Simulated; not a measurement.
# Sr2Co2Cl6, PBE: a self-consistent calculation at fixed positions

Program: an electronic-structure code (development build), plane waves with its own PAW datasets. The cell is a known structure type with other elements put in, at an estimated volume. It was generated, and needn't be a real material.

## Input

Lengths are in Å, energies in eV and positions fractional. Keys for the starting density, mixing and convergence are left out.

```yaml
crystal:
  lattice:
    - [6.761137, 0.0, 0.0]
    - [-3.380568, 5.855321, 0.0]
    - [0.0, 0.0, 5.32269]
  atoms:
    - { symbol: Sr, position: [0.33333, 0.66667, 0.24064] }
    - { symbol: Sr, position: [0.66667, 0.33333, 0.74064] }
    - { symbol: Co, position: [0.0, 0.0, 0.99046] }
    - { symbol: Co, position: [0.0, 0.0, 0.49046] }
    - { symbol: Cl, position: [0.16846, 0.33692, 0.73768] }
    - { symbol: Cl, position: [0.66308, 0.83154, 0.74047] }
    - { symbol: Cl, position: [0.16846, 0.83154, 0.74047] }
    - { symbol: Cl, position: [0.83154, 0.66308, 0.24047] }
    - { symbol: Cl, position: [0.33692, 0.16846, 0.24047] }
    - { symbol: Cl, position: [0.83154, 0.16846, 0.24047] }
kpoints:
  mp_grid: { grid: [3, 3, 4], shift: [0.0, 0.0, 0.0] }
magnetization:
  spin_polarized: false
scf:
  occupations: { method: fermi_dirac }
  lower_state_search: "off"
hamiltonian:
  pseudopotentials: { kind: paw }
  xc: pbe
basis:
  ecutwfc: 420
```

## Result

- Free energy: -23829.1662 eV per cell, -2382.9166 eV per atom (its zero depends on the PAW datasets)
- Energy extrapolated to zero smearing: -23828.9888 eV per cell
- Valence electrons: 96
- k-points at the start of the run: 14
- Spin: not polarised

Electrons near each atom are the smooth valence density's integral over a sphere (radii in Å: Sr 1.40, Co 1.39, Cl 1.28). The spheres may overlap, only waves up to 11 Å⁻¹ are summed, and the values aren't ionic charges.

| Atom | Electrons |
|---|---|
| Sr 1 | 7.91 |
| Sr 2 | 7.91 |
| Co 3 | 16.77 |
| Co 4 | 16.78 |
| Cl 5 | 6.30 |
| Cl 6 | 6.30 |
| Cl 7 | 6.30 |
| Cl 8 | 6.30 |
| Cl 9 | 6.30 |
| Cl 10 | 6.30 |

Long-wave Fourier components of the smooth valence density, as its integral over the cell times exp(-iG·r), in electrons:

| h k l | d, Å | Re | Im |
|---|---|---|---|
| 0 1 0 | 5.855 | 28.9 | 0.00 |
| 1 0 0 | 5.855 | 28.9 | 0.00 |
| 1 -1 0 | 5.855 | 28.9 | 0.00 |
| 0 0 1 | 5.323 | -0.10 | -0.01 |
| 0 1 1 | 3.939 | 1.85 | 0.17 |
| 0 1 -1 | 3.939 | -1.76 | 0.17 |
| 1 0 1 | 3.939 | -1.86 | -0.03 |
| 1 0 -1 | 3.939 | 1.77 | -0.02 |
| 1 -1 1 | 3.939 | 1.77 | 0.02 |
| 1 -1 -1 | 3.939 | -1.86 | 0.03 |
| 1 1 0 | 3.381 | 28.9 | 0.00 |
| 1 -2 0 | 3.381 | 28.9 | 0.00 |
| 2 -1 0 | 3.381 | 28.9 | 0.00 |
| 0 2 0 | 2.928 | 10.3 | 0.00 |

This state isn't known to be the ground state.
